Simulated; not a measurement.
# AuF5Cu, a composed functional +U: a self-consistent calculation at fixed positions

Program: an electronic-structure code (development build), plane waves with its own PAW datasets. The cell is disordered. It was generated, and needn't be a real material.

## Input

Lengths are in Å, energies in eV and positions fractional. Keys for the starting density, mixing and convergence are left out.

```yaml
crystal:
  lattice:
    - [4.690559, -0.124028, 0.223851]
    - [-0.168192, 4.861098, 0.793609]
    - [0.644005, 0.145662, 4.547511]
  atoms:
    - { symbol: Au, position: [0.842597, 0.161401, 0.142277] }
    - { symbol: F, position: [0.651635, 0.628571, 0.316804] }
    - { symbol: F, position: [0.630449, 0.873554, 0.684013] }
    - { symbol: F, position: [0.28748, 0.880163, 0.006397] }
    - { symbol: F, position: [0.276623, 0.145263, 0.619684] }
    - { symbol: F, position: [0.515693, 0.436419, 0.813036] }
    - { symbol: Cu, position: [0.105213, 0.641122, 0.564311] }
kpoints:
  mp_grid: { grid: [4, 4, 4], shift: [0.0, 0.5, 0.5] }
magnetization:
  spin_polarized: false
scf:
  occupations: { method: fermi_dirac }
  lower_state_search: "off"
hamiltonian:
  pseudopotentials: { kind: paw }
  xc: { exchange: { rpbe: 0.15, slater: 0.85 }, correlation: pbe }
  hubbard: { projectors: atomic, sites: [{ species: Cu, l: d, u_eff: 5.71 }] }
basis:
  ecutwfc: 420
```

## Result

- Free energy: -23294.8855 eV per cell, -3327.8408 eV per atom (its zero depends on the PAW datasets)
- Energy extrapolated to zero smearing: -23294.6856 eV per cell
- Valence electrons: 73
- k-points at the start of the run: 32
- Spin: not polarised

Electrons near each atom are the smooth valence density's integral over a sphere (radii in Å: Au 1.40, F 0.96, Cu 1.40). The spheres may overlap, only waves up to 11 Å⁻¹ are summed, and the values aren't ionic charges.

| Atom | Electrons |
|---|---|
| Au 1 | 17.21 |
| F 2 | 6.43 |
| F 3 | 6.40 |
| F 4 | 6.41 |
| F 5 | 6.41 |
| F 6 | 6.40 |
| Cu 7 | 17.72 |

Eigenvalues of the Hubbard occupation matrices (for one spin):

- Cu 7 3d: 0.96 0.98 0.99 0.99 1.00

Long-wave Fourier components of the smooth valence density, as its integral over the cell times exp(-iG·r), in electrons:

| h k l | d, Å | Re | Im |
|---|---|---|---|
| 0 1 0 | 4.823 | 0.18 | 5.91 |
| 1 0 0 | 4.596 | 4.70 | 0.43 |
| 0 0 1 | 4.424 | -6.81 | 4.60 |
| 0 1 1 | 3.642 | 4.95 | -19.7 |
| 1 0 1 | 3.563 | 9.29 | 3.49 |
| 1 -1 0 | 3.488 | -10.2 | 3.13 |
| 1 1 0 | 3.187 | 8.45 | 3.52 |
| 1 1 1 | 2.999 | 7.35 | -25.3 |
| 0 1 -1 | 2.978 | 18.8 | -9.57 |
| 1 0 -1 | 2.910 | -20.5 | 15.8 |
| 1 -1 1 | 2.749 | 10.7 | 6.68 |
| 1 -1 -1 | 2.729 | -5.58 | 5.83 |
| 0 2 0 | 2.411 | -4.69 | -17.7 |
| 0 2 1 | 2.321 | -7.02 | 19.6 |

This state isn't known to be the ground state.
